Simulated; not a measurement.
# DyTaBa2O6, r2SCAN: a self-consistent calculation at fixed positions

Program: an electronic-structure code (development build), plane waves with its own PAW datasets. The cell is a known structure type with other elements put in, at an estimated volume. It was generated, and needn't be a real material.

## Input

Lengths are in Å, energies in eV and positions fractional. Keys for the starting density, mixing and convergence are left out.

```yaml
crystal:
  lattice:
    - [0.0, 4.30866856, 4.30866856]
    - [4.30866856, 0.0, 4.30866856]
    - [4.30866856, 4.30866856, 0.0]
  atoms:
    - { symbol: Dy, position: [0.0, 0.0, 0.0], spin: 5.0 }
    - { symbol: Ta, position: [0.5, 0.5, 0.5] }
    - { symbol: Ba, position: [0.25, 0.25, 0.25] }
    - { symbol: Ba, position: [0.75, 0.75, 0.75] }
    - { symbol: O, position: [0.730929807, 0.269070193, 0.269070193] }
    - { symbol: O, position: [0.269070193, 0.730929807, 0.730929807] }
    - { symbol: O, position: [0.269070193, 0.730929807, 0.269070193] }
    - { symbol: O, position: [0.730929807, 0.269070193, 0.730929807] }
    - { symbol: O, position: [0.269070193, 0.269070193, 0.730929807] }
    - { symbol: O, position: [0.730929807, 0.730929807, 0.269070193] }
kpoints:
  mp_grid: { grid: [4, 4, 4], shift: [0.0, 0.0, 0.0] }
magnetization:
  spin_polarized: true
scf:
  occupations: { method: gaussian, width: 0.0525 }
hamiltonian:
  pseudopotentials: { kind: paw }
  xc: r2scan
basis:
  ecutwfc: 500
```

## Result

- Free energy: -35921.5007 eV per cell, -3592.1501 eV per atom (its zero depends on the PAW datasets)
- Energy extrapolated to zero smearing: -35921.5007 eV per cell
- Valence electrons: 89
- k-points at the start of the run: 36 (the crystal's symmetry wasn't imposed)
- Spin: collinear
- Total spin moment of the cell: about 5.0 μB

Electrons near each atom are the smooth valence density's integral over a sphere (radii in Å: Dy 1.40, Ta 1.40, Ba 1.40, O 0.95). The spheres may overlap, only waves up to 11 Å⁻¹ are summed, and the values aren't ionic charges. The spin moments are the program's own, from other spheres that don't overlap.

| Atom | Electrons | Spin moment, μB |
|---|---|---|
| Dy 1 | 17.82 | 4.91 |
| Ta 2 | 11.85 | 0.00 |
| Ba 3 | 7.32 | 0.00 |
| Ba 4 | 7.32 | 0.00 |
| O 5 | 5.74 | 0.00 |
| O 6 | 5.74 | 0.00 |
| O 7 | 5.74 | 0.00 |
| O 8 | 5.74 | 0.00 |
| O 9 | 5.74 | 0.00 |
| O 10 | 5.74 | 0.00 |

Long-wave Fourier components of the smooth valence density, as its integral over the cell times exp(-iG·r), in electrons:

| h k l | d, Å | Re | Im |
|---|---|---|---|
| 0 0 1 | 4.975 | 2.67 | 0.00 |
| 0 1 0 | 4.975 | 2.67 | 0.00 |
| 1 0 0 | 4.975 | 2.67 | 0.00 |
| 1 1 1 | 4.975 | 2.67 | 0.00 |
| 0 1 1 | 4.309 | 24.0 | 0.00 |
| 1 0 1 | 4.309 | 24.0 | 0.00 |
| 1 1 0 | 4.309 | 24.0 | 0.00 |
| 0 1 -1 | 3.047 | 17.4 | 0.00 |
| 1 0 -1 | 3.047 | 17.4 | 0.00 |
| 1 1 2 | 3.047 | 17.4 | 0.00 |
| 1 -1 0 | 3.047 | 17.4 | 0.00 |
| 1 2 1 | 3.047 | 17.4 | 0.00 |
| 2 1 1 | 3.047 | 17.4 | 0.00 |
| 0 1 2 | 2.598 | 6.80 | 0.00 |

This state isn't known to be the ground state. An open f shell has many self-consistent states, and a run often ends in a higher one.
